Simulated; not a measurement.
# Pd, r2SCAN: a self-consistent calculation at fixed positions

Program: an electronic-structure code (development build), plane waves with its own PAW datasets. The cell is a known structure type with other elements put in, at an estimated volume. It was generated, and needn't be a real material.

## Input

Lengths are in Å, energies in eV and positions fractional. Keys for the starting density, mixing and convergence are left out.

```yaml
crystal:
  lattice:
    - [0.0, 1.918896, 1.918896]
    - [1.918896, 0.0, 1.918896]
    - [1.918896, 1.918896, 0.0]
  atoms:
    - { symbol: Pd, position: [0.0, 0.0, 0.0] }
kpoints:
  mp_grid: { grid: [8, 8, 8], shift: [0.0, 0.0, 0.0] }
magnetization:
  spin_polarized: false
scf:
  occupations: { method: fermi_dirac }
  lower_state_search: "off"
hamiltonian:
  pseudopotentials: { kind: paw }
  xc: r2scan
basis:
  ecutwfc: 500
```

## Result

- Free energy: -6985.7190 eV per cell, -6985.7190 eV per atom (its zero depends on the PAW datasets)
- Energy extrapolated to zero smearing: -6985.6922 eV per cell
- Valence electrons: 18
- k-points at the start of the run: 29
- Spin: not polarised

Electrons near each atom are the smooth valence density's integral over a sphere (radii in Å: Pd 1.40). The spheres may overlap, only waves up to 11 Å⁻¹ are summed, and the values aren't ionic charges.

| Atom | Electrons |
|---|---|
| Pd 1 | 17.46 |

Long-wave Fourier components of the smooth valence density, as its integral over the cell times exp(-iG·r), in electrons:

| h k l | d, Å | Re | Im |
|---|---|---|---|
| 0 0 1 | 2.216 | 8.54 | 0.00 |
| 0 1 0 | 2.216 | 8.54 | 0.00 |
| 1 0 0 | 2.216 | 8.54 | 0.00 |
| 1 1 1 | 2.216 | 8.54 | 0.00 |
| 0 1 1 | 1.919 | 6.95 | 0.00 |
| 1 0 1 | 1.919 | 6.95 | 0.00 |
| 1 1 0 | 1.919 | 6.95 | 0.00 |
| 0 1 -1 | 1.357 | 3.19 | 0.00 |
| 1 0 -1 | 1.357 | 3.19 | 0.00 |
| 1 1 2 | 1.357 | 3.19 | 0.00 |
| 1 -1 0 | 1.357 | 3.19 | 0.00 |
| 1 2 1 | 1.357 | 3.19 | 0.00 |
| 2 1 1 | 1.357 | 3.19 | 0.00 |
| 0 1 2 | 1.157 | 1.73 | 0.00 |

This state isn't known to be the ground state.
